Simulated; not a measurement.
# NdGe2, r2SCAN: a self-consistent calculation at fixed positions

Program: an electronic-structure code (development build), plane waves with its own PAW datasets. The cell is a known structure type with other elements put in, at an estimated volume. It was generated, and needn't be a real material.

## Input

Lengths are in Å, energies in eV and positions fractional. Keys for the starting density, mixing and convergence are left out.

```yaml
crystal:
  lattice:
    - [4.041169, 0.0, 0.0]
    - [-2.020584, 3.499758, 0.0]
    - [0.0, 0.0, 4.368261]
  atoms:
    - { symbol: Nd, position: [0.0, 0.0, 0.0] }
    - { symbol: Ge, position: [0.3333, 0.6667, 0.5] }
    - { symbol: Ge, position: [0.6666, 0.3333, 0.5] }
kpoints:
  mp_grid: { grid: [5, 5, 4], shift: [0.0, 0.0, 0.0] }
magnetization:
  spin_polarized: false
scf:
  occupations: { method: tetrahedron }
hamiltonian:
  pseudopotentials: { kind: paw }
  xc: r2scan
basis:
  ecutwfc: 500
```

## Result

- Free energy: -15949.6504 eV per cell, -5316.5501 eV per atom (its zero depends on the PAW datasets)
- Valence electrons: 42
- k-points at the start of the run: 51 (the crystal's symmetry wasn't imposed)
- Spin: not polarised

Electrons near each atom are the smooth valence density's integral over a sphere (radii in Å: Nd 1.40, Ge 1.40). The spheres may overlap, only waves up to 11 Å⁻¹ are summed, and the values aren't ionic charges.

| Atom | Electrons |
|---|---|
| Nd 1 | 11.58 |
| Ge 2 | 13.40 |
| Ge 3 | 13.40 |

Long-wave Fourier components of the smooth valence density, as the integral over the cell of the density times exp(-iG·r), in electrons:

| h k l | d, Å | Re | Im |
|---|---|---|---|
| 0 0 1 | 4.368 | -13.6 | 0.00 |
| 0 1 0 | 3.500 | -2.77 | 0.00 |
| 1 0 0 | 3.500 | -2.77 | 0.00 |
| 1 -1 0 | 3.500 | -2.78 | 0.00 |
| 0 1 1 | 2.731 | 14.9 | 0.00 |
| 0 1 -1 | 2.731 | 14.9 | 0.00 |
| 1 0 1 | 2.731 | 14.9 | 0.00 |
| 1 0 -1 | 2.731 | 14.9 | 0.00 |
| 1 -1 1 | 2.731 | 14.9 | 0.00 |
| 1 -1 -1 | 2.731 | 14.9 | 0.00 |
| 0 0 2 | 2.184 | 19.4 | 0.00 |
| 1 1 0 | 2.021 | 18.0 | 0.00 |
| 1 -2 0 | 2.021 | 18.0 | 0.00 |
| 2 -1 0 | 2.021 | 18.0 | 0.01 |

This state isn't known to be the ground state. Spin polarisation was switched off, and a magnetic state may lie much lower.
